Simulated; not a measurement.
# Cd4La4SrGeO3, r2SCAN: a self-consistent calculation at fixed positions

Program: an electronic-structure code (development build), plane waves with its own PAW datasets. The cell is a stack of two films. It was generated, and needn't be a real material.

## Input

Lengths are in Å, energies in eV and positions fractional. Keys for the starting density, mixing and convergence are left out.

```yaml
crystal:
  lattice:
    - [3.823043, -0.003971, 0.003779]
    - [-0.004805, 4.631593, 0.003124]
    - [0.016362, 0.01118, 16.520027]
  atoms:
    - { symbol: Cd, position: [0.183045, 0.874973, 0.09892] }
    - { symbol: Cd, position: [0.181725, 0.377151, 0.298289] }
    - { symbol: Cd, position: [0.186246, 0.876635, 0.496451] }
    - { symbol: Cd, position: [0.183852, 0.373596, 0.694945] }
    - { symbol: La, position: [0.685657, 0.375398, 0.097982] }
    - { symbol: La, position: [0.690535, 0.86513, 0.297128] }
    - { symbol: La, position: [0.68239, 0.376151, 0.497068] }
    - { symbol: La, position: [0.696022, 0.876049, 0.693602] }
    - { symbol: Sr, position: [0.035612, 0.051313, 0.858364] }
    - { symbol: Ge, position: [0.524176, 0.553708, 0.950464] }
    - { symbol: O, position: [0.527726, 0.057259, 0.951793] }
    - { symbol: O, position: [0.514896, 0.55311, 0.858252] }
    - { symbol: O, position: [0.02437, 0.544042, 0.950151] }
kpoints:
  mp_grid: { grid: [5, 4, 1], shift: [0.0, 0.5, 0.0] }
magnetization:
  spin_polarized: false
scf:
  occupations: { method: fermi_dirac }
  lower_state_search: "off"
hamiltonian:
  pseudopotentials: { kind: paw }
  xc: r2scan
basis:
  ecutwfc: 500
```

## Result

- Free energy: -67693.8513 eV per cell, -5207.2193 eV per atom (its zero depends on the PAW datasets)
- Energy extrapolated to zero smearing: -67693.6842 eV per cell
- Valence electrons: 166
- k-points at the start of the run: 10
- Spin: not polarised

Electrons near each atom are the smooth valence density's integral over a sphere (radii in Å: Cd 1.40, La 1.40, Sr 1.40, Ge 1.40, O 0.95). The spheres may overlap, only waves up to 11 Å⁻¹ are summed, and the values aren't ionic charges.

| Atom | Electrons |
|---|---|
| Cd 1 | 18.88 |
| Cd 2 | 18.92 |
| Cd 3 | 18.92 |
| Cd 4 | 18.95 |
| La 5 | 8.36 |
| La 6 | 8.26 |
| La 7 | 8.26 |
| La 8 | 8.31 |
| Sr 9 | 8.09 |
| Ge 10 | 14.96 |
| O 11 | 5.60 |
| O 12 | 5.96 |
| O 13 | 5.74 |

Long-wave Fourier components of the smooth valence density, as its integral over the cell times exp(-iG·r), in electrons:

| h k l | d, Å | Re | Im |
|---|---|---|---|
| 0 0 1 | 16.520 | 9.36 | 1.31 |
| 0 0 2 | 8.260 | 9.68 | 1.05 |
| 0 0 3 | 5.507 | 11.7 | 1.84 |
| 0 1 0 | 4.632 | -10.0 | 3.18 |
| 0 1 1 | 4.461 | -2.58 | 0.03 |
| 0 1 -1 | 4.458 | -10.5 | 12.1 |
| 0 0 4 | 4.130 | 12.9 | 5.24 |
| 0 1 2 | 4.042 | 16.0 | 11.2 |
| 0 1 -2 | 4.037 | 8.02 | 34.2 |
| 1 0 0 | 3.823 | 6.67 | -35.1 |
| 1 0 1 | 3.726 | -18.3 | 3.54 |
| 1 0 -1 | 3.723 | -7.57 | 14.0 |
| 0 1 3 | 3.547 | -22.0 | -34.0 |
| 0 1 -3 | 3.542 | -32.0 | -2.54 |

This state isn't known to be the ground state.
